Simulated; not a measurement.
# MnBr, PBE: a self-consistent calculation at fixed positions

Program: an electronic-structure code (development build), plane waves with its own PAW datasets. The cell is a known structure type with other elements put in, then strained and with its atoms displaced. It was generated, and needn't be a real material.

## Input

Lengths are in Å, energies in eV and positions fractional. Keys for the starting density, mixing and convergence are left out.

```yaml
crystal:
  lattice:
    - [0.055079, 2.873381, 2.674971]
    - [2.934763, -0.037983, 2.768033]
    - [2.908941, 2.94062, -0.012161]
  atoms:
    - { symbol: Mn, position: [0.002647, 0.999867, 0.988961] }
    - { symbol: Br, position: [0.568018, 0.487612, 0.446553] }
kpoints:
  mp_grid: { grid: [6, 5, 5], shift: [0.5, 0.0, 0.0] }
magnetization:
  spin_polarized: false
scf:
  occupations: { method: fermi_dirac }
  lower_state_search: "off"
hamiltonian:
  pseudopotentials: { kind: paw }
  xc: pbe
basis:
  ecutwfc: 420
```

## Result

- Free energy: -6679.1041 eV per cell, -3339.5520 eV per atom (its zero depends on the PAW datasets)
- Energy extrapolated to zero smearing: -6678.9358 eV per cell
- Valence electrons: 22
- k-points at the start of the run: 75
- Spin: not polarised

Electrons near each atom are the smooth valence density's integral over a sphere (radii in Å: Mn 1.40, Br 1.40). The spheres may overlap, only waves up to 11 Å⁻¹ are summed, and the values aren't ionic charges.

| Atom | Electrons |
|---|---|
| Mn 1 | 13.95 |
| Br 2 | 6.05 |

Long-wave Fourier components of the smooth valence density, as its integral over the cell times exp(-iG·r), in electrons:

| h k l | d, Å | Re | Im |
|---|---|---|---|
| 0 1 0 | 3.348 | 7.71 | -0.26 |
| 0 0 1 | 3.304 | 7.85 | -0.36 |
| 1 1 1 | 3.286 | 7.67 | 0.64 |
| 1 0 0 | 3.201 | 7.95 | 1.17 |
| 1 0 1 | 2.924 | 12.9 | 0.30 |
| 0 1 1 | 2.893 | 12.5 | 1.74 |
| 1 1 0 | 2.725 | 11.9 | -0.91 |
| 1 1 2 | 2.068 | 8.70 | 1.25 |
| 1 -1 0 | 2.046 | 8.56 | -0.54 |
| 0 1 -1 | 2.032 | 8.54 | -0.73 |
| 1 2 1 | 2.013 | 8.47 | 0.47 |
| 2 1 1 | 1.958 | 8.07 | 0.01 |
| 1 0 -1 | 1.956 | 7.92 | -1.08 |
| 1 0 2 | 1.769 | 6.36 | 0.70 |

This state isn't known to be the ground state.
